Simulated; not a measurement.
# H2O2S4La2, r2SCAN: a self-consistent calculation at fixed positions

Program: an electronic-structure code (development build), plane waves with its own PAW datasets. The cell is a known structure type with other elements put in, at an estimated volume. It was generated, and needn't be a real material.

## Input

Lengths are in Å, energies in eV and positions fractional. Keys for the starting density, mixing and convergence are left out.

```yaml
crystal:
  lattice:
    - [0.0, 0.0, 3.671332]
    - [0.02755, -7.892815, 0.0]
    - [5.717075, 0.0, 1.835666]
  atoms:
    - { symbol: H, position: [0.5, 0.5, 0.0] }
    - { symbol: H, position: [0.0, 0.0, 0.0] }
    - { symbol: O, position: [0.834, 0.939, 0.332] }
    - { symbol: O, position: [0.166, 0.061, 0.668] }
    - { symbol: S, position: [0.5444, 0.8014, 0.9112] }
    - { symbol: S, position: [0.4556, 0.1986, 0.0888] }
    - { symbol: La, position: [0.26579, 0.79306, 0.46842] }
    - { symbol: La, position: [0.73421, 0.20694, 0.53158] }
    - { symbol: S, position: [0.8634, 0.5303, 0.2732] }
    - { symbol: S, position: [0.1366, 0.4697, 0.7268] }
kpoints:
  mp_grid: { grid: [5, 3, 3], shift: [0.5, 0.5, 0.5] }
magnetization:
  spin_polarized: false
scf:
  occupations: { method: fermi_dirac }
  lower_state_search: "off"
hamiltonian:
  pseudopotentials: { kind: paw }
  xc: r2scan
basis:
  ecutwfc: 500
```

## Result

- Free energy: -17324.0607 eV per cell, -1732.4061 eV per atom (its zero depends on the PAW datasets)
- Energy extrapolated to zero smearing: -17323.9471 eV per cell
- Valence electrons: 60
- k-points at the start of the run: 23
- Spin: not polarised

Electrons near each atom are the smooth valence density's integral over a sphere (radii in Å: H 0.66, O 0.95, S 1.32, La 1.40). The spheres may overlap, only waves up to 11 Å⁻¹ are summed, and the values aren't ionic charges.

| Atom | Electrons |
|---|---|
| H 1 | 0.38 |
| H 2 | 0.33 |
| O 3 | 5.67 |
| O 4 | 5.67 |
| S 5 | 5.00 |
| S 6 | 5.00 |
| La 7 | 8.30 |
| La 8 | 8.30 |
| S 9 | 5.09 |
| S 10 | 5.09 |

Long-wave Fourier components of the smooth valence density, as its integral over the cell times exp(-iG·r), in electrons:

| h k l | d, Å | Re | Im |
|---|---|---|---|
| 0 1 0 | 7.893 | 8.66 | 0.00 |
| 0 0 1 | 5.717 | -12.8 | 0.00 |
| 0 1 1 | 4.638 | -1.60 | 0.00 |
| 0 1 -1 | 4.622 | -8.55 | 0.00 |
| 0 2 0 | 3.946 | -0.39 | 0.00 |
| 1 0 0 | 3.496 | 2.05 | 0.00 |
| 1 0 1 | 3.496 | 2.05 | 0.00 |
| 0 2 1 | 3.253 | 3.19 | 0.00 |
| 0 2 -1 | 3.243 | -2.19 | 0.00 |
| 1 1 1 | 3.197 | -3.33 | 0.00 |
| 1 -1 0 | 3.197 | -3.33 | 0.00 |
| 1 1 0 | 3.195 | 3.05 | 0.00 |
| 1 -1 1 | 3.195 | 3.05 | 0.00 |
| 0 0 2 | 2.858 | 0.69 | 0.00 |

This state isn't known to be the ground state.
